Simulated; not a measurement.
# YRu2Ge2, PBEsol with spin-orbit coupling: a self-consistent calculation at fixed positions

Program: an electronic-structure code (development build), plane waves with its own PAW datasets. The cell is strained, with displaced atoms. It was generated, and needn't be a real material.

## Input

Lengths are in Å, energies in eV and positions fractional. Keys for the starting density, mixing and convergence are left out.

```yaml
crystal:
  lattice:
    - [0.137496, 4.09316, -0.012679]
    - [4.101202, 0.137496, -0.07361]
    - [2.205042, 2.130089, -4.946328]
  atoms:
    - { symbol: "Y", position: [0.002339, 0.992912, 0.989059] }
    - { symbol: Ru, position: [0.743074, 0.230687, 0.519443], spin: 2, spin_axis: [0.37891, 0.36603, -0.84997] }
    - { symbol: Ru, position: [0.26325, 0.741773, 0.495191], spin: 2, spin_axis: [0.37891, 0.36603, -0.84997] }
    - { symbol: Ge, position: [0.356874, 0.374839, 0.262141] }
    - { symbol: Ge, position: [0.602984, 0.624504, 0.751371] }
kpoints:
  mp_grid: { grid: [5, 5, 4], shift: [0.5, 0.5, 0.0] }
magnetization:
  noncollinear: true
  spin_orbit: true
scf:
  occupations: { method: fermi_dirac }
hamiltonian:
  pseudopotentials: { kind: paw_fr }
  xc: pbesol
basis:
  ecutwfc: 420
```

## Result

- Free energy: -23941.9429 eV per cell, -4788.3886 eV per atom (its zero depends on the PAW datasets)
- Energy extrapolated to zero smearing: -23941.8982 eV per cell
- Valence electrons: 71
- k-points at the start of the run: 100
- Spin: spinor wavefunctions, with every site's spin moment under 0.01 μB

Electrons near each atom are the smooth valence density's integral over a sphere (radii in Å: Y 1.40, Ru 1.40, Ge 1.40). The spheres may overlap, only waves up to 11 Å⁻¹ are summed, and the values aren't ionic charges.

| Atom | Electrons |
|---|---|
| Y 1 | 8.93 |
| Ru 2 | 15.56 |
| Ru 3 | 15.55 |
| Ge 4 | 13.73 |
| Ge 5 | 13.79 |

Long-wave Fourier components of the smooth valence density, as its integral over the cell times exp(-iG·r), in electrons:

| h k l | d, Å | Re | Im |
|---|---|---|---|
| 0 0 1 | 4.901 | -19.1 | 1.80 |
| 0 1 1 | 3.825 | -7.27 | 1.40 |
| 1 0 1 | 3.777 | -8.30 | -0.84 |
| 1 0 0 | 3.766 | -10.3 | -2.02 |
| 0 1 0 | 3.730 | -7.95 | 0.34 |
| 1 1 1 | 2.993 | 5.10 | 1.79 |
| 1 -1 0 | 2.800 | 5.25 | 3.98 |
| 0 1 2 | 2.598 | 15.7 | -0.31 |
| 1 1 2 | 2.588 | 19.4 | 0.23 |
| 1 0 2 | 2.557 | 19.0 | 0.91 |
| 1 0 -1 | 2.546 | 18.9 | 1.83 |
| 1 1 0 | 2.522 | 20.4 | 1.22 |
| 0 1 -1 | 2.511 | 15.0 | 0.22 |
| 1 -1 -1 | 2.453 | 19.0 | -1.52 |

This state isn't known to be the ground state.
